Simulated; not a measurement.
# TbHf7O16, LDA +U: a self-consistent calculation at fixed positions

Program: an electronic-structure code (development build), plane waves with its own PAW datasets. The cell is a crystal's, with a point defect. It was generated, and needn't be a real material.

## Input

Lengths are in Å, energies in eV and positions fractional. Keys for the starting density, mixing and convergence are left out.

```yaml
crystal:
  lattice:
    - [0.0, 5.12569346, 5.12569346]
    - [5.12569346, 0.0, 5.12569346]
    - [5.12569346, 5.12569346, 0.0]
  atoms:
    - { symbol: Tb, position: [0.0, 0.0, 0.0], spin: 6.0 }
    - { symbol: Hf, position: [0.0, 0.0, 0.5] }
    - { symbol: Hf, position: [0.0, 0.5, 0.0] }
    - { symbol: Hf, position: [0.0, 0.5, 0.5] }
    - { symbol: Hf, position: [0.5, 0.0, 0.0] }
    - { symbol: Hf, position: [0.5, 0.0, 0.5] }
    - { symbol: Hf, position: [0.5, 0.5, 0.0] }
    - { symbol: Hf, position: [0.5, 0.5, 0.5] }
    - { symbol: O, position: [0.129677137, 0.129677137, 0.129677137] }
    - { symbol: O, position: [0.129677137, 0.129677137, 0.610968589] }
    - { symbol: O, position: [0.129677137, 0.610968589, 0.129677137] }
    - { symbol: O, position: [0.125, 0.625, 0.625] }
    - { symbol: O, position: [0.610968589, 0.129677137, 0.129677137] }
    - { symbol: O, position: [0.625, 0.125, 0.625] }
    - { symbol: O, position: [0.625, 0.625, 0.125] }
    - { symbol: O, position: [0.625, 0.625, 0.625] }
    - { symbol: O, position: [0.375, 0.375, 0.375] }
    - { symbol: O, position: [0.375, 0.375, 0.875] }
    - { symbol: O, position: [0.375, 0.875, 0.375] }
    - { symbol: O, position: [0.389031411, 0.870322863, 0.870322863] }
    - { symbol: O, position: [0.875, 0.375, 0.375] }
    - { symbol: O, position: [0.870322863, 0.389031411, 0.870322863] }
    - { symbol: O, position: [0.870322863, 0.870322863, 0.389031411] }
    - { symbol: O, position: [0.870322863, 0.870322863, 0.870322863] }
kpoints:
  mp_grid: { grid: [3, 3, 3], shift: [0.0, 0.0, 0.0] }
magnetization:
  spin_polarized: true
scf:
  occupations: { method: fermi_dirac }
hamiltonian:
  pseudopotentials: { kind: paw }
  xc: lda
  hubbard:
    projectors: all-electron-ortho-atomic
    sites: [{ species: Tb, l: f, u_eff: 6.82 }]
basis:
  ecutwfc: 420
total_charge: -1
```

## Result

- Free energy: -126982.5627 eV per cell, -5290.9401 eV per atom (its zero depends on the PAW datasets)
- Energy extrapolated to zero smearing: -126982.5627 eV per cell
- Valence electrons: 298
- k-points at the start of the run: 14 (the crystal's symmetry wasn't imposed)
- Spin: collinear

Electrons near each atom are the smooth valence density's integral over a sphere (radii in Å: Tb 1.40, Hf 1.40, O 0.95). The spheres may overlap, only waves up to 11 Å⁻¹ are summed, and the values aren't ionic charges. The spin moments are the program's own, from other spheres that don't overlap.

| Atom | Electrons | Spin moment, μB |
|---|---|---|
| Tb 1 | 17.03 | 5.89 |
| Hf 2 | 24.16 | 0.00 |
| Hf 3 | 24.16 | 0.00 |
| Hf 4 | 24.16 | 0.00 |
| Hf 5 | 24.16 | 0.00 |
| Hf 6 | 24.16 | 0.00 |
| Hf 7 | 24.16 | 0.00 |
| Hf 8 | 24.12 | 0.00 |
| O 9 | 5.78 | 0.00 |
| O 10 | 5.78 | 0.00 |
| O 11 | 5.78 | 0.00 |
| O 12 | 5.77 | 0.00 |
| O 13 | 5.78 | 0.00 |
| O 14 | 5.77 | 0.00 |
| O 15 | 5.77 | 0.00 |
| O 16 | 5.77 | 0.00 |
| O 17 | 5.77 | 0.00 |
| O 18 | 5.77 | 0.00 |
| O 19 | 5.77 | 0.00 |
| O 20 | 5.78 | 0.00 |
| O 21 | 5.77 | 0.00 |
| O 22 | 5.78 | 0.00 |
| O 23 | 5.78 | 0.00 |
| O 24 | 5.78 | 0.00 |

Eigenvalues of the Hubbard occupation matrices (spin up; spin down):

- Tb 1 4f: 1.00 1.00 1.00 1.00 1.00 1.00 1.00; 0.01 0.01 0.01 0.01 0.01 0.03 1.00

Long-wave Fourier components of the smooth valence density, as its integral over the cell times exp(-iG·r), in electrons:

| h k l | d, Å | Re | Im |
|---|---|---|---|
| 0 0 1 | 5.919 | -8.01 | 0.00 |
| 0 1 0 | 5.919 | -8.01 | 0.00 |
| 1 0 0 | 5.919 | -8.01 | 0.00 |
| 1 1 1 | 5.919 | -8.01 | 0.00 |
| 0 1 1 | 5.126 | -9.16 | 0.00 |
| 1 0 1 | 5.126 | -9.16 | 0.00 |
| 1 1 0 | 5.126 | -9.16 | 0.00 |
| 0 1 -1 | 3.624 | -5.91 | 0.00 |
| 1 0 -1 | 3.624 | -5.92 | 0.00 |
| 1 1 2 | 3.624 | -5.92 | 0.00 |
| 1 2 1 | 3.624 | -5.91 | 0.00 |
| 1 -1 0 | 3.624 | -5.91 | 0.00 |
| 2 1 1 | 3.624 | -5.92 | 0.00 |
| 0 1 2 | 3.091 | -6.12 | 0.00 |

This state isn't known to be the ground state. An open f shell has many self-consistent states, and a run often ends in a higher one.
